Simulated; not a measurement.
# Mn4Sr4O2, PBE +U: a self-consistent calculation at fixed positions

Program: an electronic-structure code (development build), plane waves with its own PAW datasets. The cell is a known structure type with other elements put in, at an estimated volume. It was generated, and needn't be a real material.

## Input

Lengths are in Å, energies in eV and positions fractional. Keys for the starting density, mixing and convergence are left out.

```yaml
crystal:
  lattice:
    - [0.0, 0.0, 5.5112572]
    - [6.30924363, 0.0, 0.0]
    - [3.15462182, 5.51355585, -2.7556286]
  atoms:
    - { symbol: Mn, position: [0.84922, 0.29914, 0.69844] }
    - { symbol: Mn, position: [0.15078, 0.70086, 0.30156] }
    - { symbol: Mn, position: [0.65078, 0.99758, 0.30156] }
    - { symbol: Mn, position: [0.34922, 0.00242, 0.69844] }
    - { symbol: Sr, position: [0.59013, 0.58214, 0.18026] }
    - { symbol: Sr, position: [0.40987, 0.41786, 0.81974] }
    - { symbol: Sr, position: [0.90987, 0.7624, 0.81974] }
    - { symbol: Sr, position: [0.09013, 0.2376, 0.18026] }
    - { symbol: O, position: [0.25, 0.5, 0.0] }
    - { symbol: O, position: [0.75, 0.5, 0.0] }
kpoints:
  mp_grid: { grid: [4, 4, 3], shift: [0.5, 0.5, 0.0] }
magnetization:
  spin_polarized: true
scf:
  occupations: { method: fermi_dirac }
hamiltonian:
  pseudopotentials: { kind: paw }
  xc: pbe
  hubbard:
    projectors: all-electron-ortho-atomic
    sites: [{ species: Mn, l: d, u_eff: 3.87 }]
total_charge: 2
basis:
  ecutwfc: 420
```

## Result

- Free energy: -30914.9569 eV per cell, -3091.4957 eV per atom (its zero depends on the PAW datasets)
- Energy extrapolated to zero smearing: -30914.8935 eV per cell
- Valence electrons: 110
- k-points at the start of the run: 24
- Spin: collinear
- Total spin moment of the cell: about 18.9 μB

Electrons near each atom are the smooth valence density's integral over a sphere (radii in Å: Mn 1.40, Sr 1.40, O 0.95). The spheres may overlap, only waves up to 11 Å⁻¹ are summed, and the values aren't ionic charges. The spin moments are the program's own, from other spheres that don't overlap.

| Atom | Electrons | Spin moment, μB |
|---|---|---|
| Mn 1 | 13.73 | 4.59 |
| Mn 2 | 13.73 | 4.59 |
| Mn 3 | 13.73 | 4.59 |
| Mn 4 | 13.73 | 4.59 |
| Sr 5 | 8.71 | 0.01 |
| Sr 6 | 8.71 | 0.01 |
| Sr 7 | 8.71 | 0.01 |
| Sr 8 | 8.71 | 0.01 |
| O 9 | 5.95 | 0.05 |
| O 10 | 5.95 | 0.05 |

Long-wave Fourier components of the smooth valence density, as its integral over the cell times exp(-iG·r), in electrons:

| h k l | d, Å | Re | Im |
|---|---|---|---|
| 0 0 1 | 5.514 | 7.47 | 0.00 |
| 0 1 0 | 5.476 | -4.99 | 0.00 |
| 0 1 1 | 5.476 | -4.99 | 0.00 |
| 1 1 -1 | 3.316 | -16.1 | 0.00 |
| 1 -1 0 | 3.316 | -16.1 | 0.00 |
| 1 -1 -2 | 3.316 | 16.1 | 0.00 |
| 1 1 1 | 3.316 | 16.1 | 0.00 |
| 0 1 2 | 3.176 | -32.3 | 0.00 |
| 0 1 -1 | 3.176 | -32.3 | 0.00 |
| 0 2 1 | 3.155 | -13.7 | 0.00 |
| 0 0 2 | 2.757 | -32.9 | 0.00 |
| 2 0 -1 | 2.756 | 46.9 | 0.00 |
| 0 2 0 | 2.738 | 8.37 | 0.00 |
| 0 2 2 | 2.738 | 8.37 | 0.00 |

This state isn't known to be the ground state.
